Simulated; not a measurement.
# Ni4Sm2, PBE: a self-consistent calculation at fixed positions

Program: an electronic-structure code (development build), plane waves with its own PAW datasets. The cell is strained, with displaced atoms. It was generated, and needn't be a real material.

## Input

Lengths are in Å, energies in eV and positions fractional. Keys for the starting density, mixing and convergence are left out.

```yaml
crystal:
  lattice:
    - [0.007781, 3.548283, 3.575321]
    - [3.589898, -0.019767, 3.602868]
    - [3.563541, 3.549474, 0.00659]
  atoms:
    - { symbol: Ni, position: [0.62101, 0.624116, 0.632597] }
    - { symbol: Ni, position: [0.128358, 0.64509, 0.6412] }
    - { symbol: Ni, position: [0.622248, 0.614101, 0.155435] }
    - { symbol: Ni, position: [0.606505, 0.161446, 0.605285] }
    - { symbol: Sm, position: [0.981724, 0.029985, 0.015635] }
    - { symbol: Sm, position: [0.248316, 0.239984, 0.271817] }
kpoints:
  mp_grid: { grid: [5, 4, 5], shift: [0.0, 0.5, 0.0] }
magnetization:
  spin_polarized: false
scf:
  occupations: { method: fermi_dirac }
  lower_state_search: "off"
hamiltonian:
  pseudopotentials: { kind: paw }
  xc: pbe
basis:
  ecutwfc: 420
```

## Result

- Free energy: -39841.3693 eV per cell, -6640.2282 eV per atom (its zero depends on the PAW datasets)
- Energy extrapolated to zero smearing: -39840.6648 eV per cell
- Valence electrons: 104
- k-points at the start of the run: 50
- Spin: not polarised

Electrons near each atom are the smooth valence density's integral over a sphere (radii in Å: Ni 1.38, Sm 1.40). The spheres may overlap, only waves up to 11 Å⁻¹ are summed, and the values aren't ionic charges.

| Atom | Electrons |
|---|---|
| Ni 1 | 17.81 |
| Ni 2 | 17.82 |
| Ni 3 | 17.85 |
| Ni 4 | 17.87 |
| Sm 5 | 13.94 |
| Sm 6 | 13.95 |

Long-wave Fourier components of the smooth valence density, as its integral over the cell times exp(-iG·r), in electrons:

| h k l | d, Å | Re | Im |
|---|---|---|---|
| 0 1 0 | 4.153 | -12.1 | 6.74 |
| 1 1 1 | 4.123 | -13.2 | -8.61 |
| 0 0 1 | 4.113 | -14.0 | 7.84 |
| 1 0 0 | 4.111 | -12.4 | 9.85 |
| 1 1 0 | 3.586 | 5.53 | -1.70 |
| 0 1 1 | 3.573 | -1.01 | -1.93 |
| 1 0 1 | 3.559 | 7.59 | 1.55 |
| 1 2 1 | 2.543 | 13.3 | -4.73 |
| 0 1 -1 | 2.533 | 15.3 | 2.24 |
| 1 -1 0 | 2.528 | 14.7 | -4.14 |
| 1 0 -1 | 2.519 | 14.2 | -0.21 |
| 2 1 1 | 2.518 | 14.5 | 2.91 |
| 1 1 2 | 2.515 | 13.4 | -1.47 |
| 1 2 0 | 2.170 | 19.3 | 20.7 |

This state isn't known to be the ground state.
